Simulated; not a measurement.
# Br3PbCs, RPBE: a self-consistent calculation at fixed positions

Program: an electronic-structure code (development build), plane waves with its own PAW datasets. The cell matches entry 1533063 of the Crystallography Open Database, at 1.009 times its volume per atom.

## Input

Lengths are in Å, energies in eV and positions fractional. Keys for the starting density, mixing and convergence are left out.

```yaml
crystal:
  lattice:
    - [5.887076, 0.0, 0.0]
    - [0.0, 5.887076, 0.0]
    - [0.0, 0.0, 5.887076]
  atoms:
    - { symbol: Br, position: [0.0, 0.5, 0.5] }
    - { symbol: Br, position: [0.5, 0.0, 0.5] }
    - { symbol: Br, position: [0.5, 0.5, 0.0] }
    - { symbol: Pb, position: [0.5, 0.5, 0.5] }
    - { symbol: Cs, position: [0.0, 0.0, 0.0] }
kpoints:
  mp_grid: { grid: [3, 3, 3], shift: [0.0, 0.0, 0.0] }
magnetization:
  spin_polarized: false
scf:
  occupations: { method: fermi_dirac }
  lower_state_search: "off"
hamiltonian:
  pseudopotentials: { kind: paw }
  xc: rpbe
basis:
  ecutwfc: 420
```

## Result

- Free energy: -25977.1870 eV per cell, -5195.4374 eV per atom (its zero depends on the PAW datasets)
- Energy extrapolated to zero smearing: -25977.1870 eV per cell
- Valence electrons: 44
- k-points at the start of the run: 4
- Spin: not polarised

Electrons near each atom are the smooth valence density's integral over a sphere (radii in Å: Br 1.40, Pb 1.40, Cs 1.40). The spheres may overlap, only waves up to 11 Å⁻¹ are summed, and the values aren't ionic charges.

| Atom | Electrons |
|---|---|
| Br 1 | 6.10 |
| Br 2 | 6.10 |
| Br 3 | 6.10 |
| Pb 4 | 11.86 |
| Cs 5 | 6.68 |

Long-wave Fourier components of the smooth valence density, as its integral over the cell times exp(-iG·r), in electrons:

| h k l | d, Å | Re | Im |
|---|---|---|---|
| 0 0 1 | 5.887 | -10.7 | 0.00 |
| 0 1 0 | 5.887 | -10.7 | 0.00 |
| 1 0 0 | 5.887 | -10.7 | 0.00 |
| 0 1 1 | 4.163 | 9.96 | 0.00 |
| 0 1 -1 | 4.163 | 9.96 | 0.00 |
| 1 0 1 | 4.163 | 9.96 | 0.00 |
| 1 0 -1 | 4.163 | 9.96 | 0.00 |
| 1 1 0 | 4.163 | 9.96 | 0.00 |
| 1 -1 0 | 4.163 | 9.96 | 0.00 |
| 1 1 1 | 3.399 | 6.05 | 0.00 |
| 1 1 -1 | 3.399 | 6.05 | 0.00 |
| 1 -1 1 | 3.399 | 6.05 | 0.00 |
| 1 -1 -1 | 3.399 | 6.05 | 0.00 |
| 0 0 2 | 2.943 | 18.6 | 0.00 |

This state isn't known to be the ground state.
